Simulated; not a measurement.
# V3Li3Sb2, a composed functional: a self-consistent calculation at fixed positions

Program: an electronic-structure code (development build), plane waves with its own PAW datasets. The cell is a known structure type with other elements put in, at an estimated volume. It was generated, and needn't be a real material.

## Input

Lengths are in Å, energies in eV and positions fractional. Keys for the starting density, mixing and convergence are left out.

```yaml
crystal:
  lattice:
    - [5.252401, 0.0, 0.0]
    - [-2.6262, 4.548716, 0.0]
    - [-2.6262, 1.516239, 6.078929]
  atoms:
    - { symbol: V, position: [0.5, 0.5, 0.5] }
    - { symbol: Li, position: [0.5, 0.0, 0.0] }
    - { symbol: Li, position: [0.0, 0.5, 0.0] }
    - { symbol: Li, position: [0.5, 0.5, 0.0] }
    - { symbol: Sb, position: [0.2423, 0.7577, 0.7269] }
    - { symbol: Sb, position: [0.7577, 0.2423, 0.2731] }
    - { symbol: V, position: [0.0807, 0.9193, 0.2421] }
    - { symbol: V, position: [0.9193, 0.0807, 0.7579] }
kpoints:
  mp_grid: { grid: [2, 2, 2], shift: [0, 0, 0] }
magnetization:
  spin_polarized: false
scf:
  occupations: { method: fermi_dirac }
hamiltonian:
  pseudopotentials: { kind: paw }
  xc:
    exchange: pbe
    correlation: pbe
    exx: { coeff: 0.101, omega: 0.304 }
basis:
  ecutwfc: 420
```

## Result

The hybrid ran on the mesh above. Its free energy and density were then corrected to a 4×4×3 mesh, by adding the change that a PBE run showed between the two meshes.

- Free energy: -22316.4694 eV per cell, -2789.5587 eV per atom (its zero depends on the PAW datasets)
- Valence electrons: 78
- k-points at the start of the run: 4
- Spin: not polarised

Electrons near each atom are the smooth valence density's integral over a sphere (radii in Å: V 1.40, Li 1.40, Sb 1.40). The spheres may overlap, only waves up to 11 Å⁻¹ are summed, and the values aren't ionic charges.

| Atom | Electrons |
|---|---|
| V 1 | 11.51 |
| Li 2 | 3.49 |
| Li 3 | 3.49 |
| Li 4 | 3.49 |
| Sb 5 | 13.27 |
| Sb 6 | 13.27 |
| V 7 | 11.70 |
| V 8 | 11.70 |

Long-wave Fourier components of the smooth valence density, as its integral over the cell times exp(-iG·r), in electrons:

| h k l | d, Å | Re | Im |
|---|---|---|---|
| 0 0 1 | 6.079 | -6.13 | 0.00 |
| 1 -1 -1 | 4.413 | 6.54 | 0.00 |
| 0 1 0 | 4.413 | 6.54 | 0.00 |
| 1 0 0 | 4.413 | 6.54 | 0.00 |
| 0 1 1 | 4.070 | -3.63 | 0.00 |
| 1 -1 0 | 4.070 | -3.63 | 0.00 |
| 1 0 -1 | 4.070 | -3.63 | 0.00 |
| 0 1 -1 | 3.220 | 17.5 | 0.00 |
| 1 -1 -2 | 3.220 | 17.5 | 0.00 |
| 1 0 1 | 3.220 | 17.5 | 0.00 |
| 0 0 2 | 3.039 | -19.6 | 0.00 |
| 0 1 2 | 2.845 | -18.7 | 0.00 |
| 1 0 -2 | 2.845 | -18.7 | 0.00 |
| 1 -1 1 | 2.845 | -18.7 | 0.00 |

This state isn't known to be the ground state.
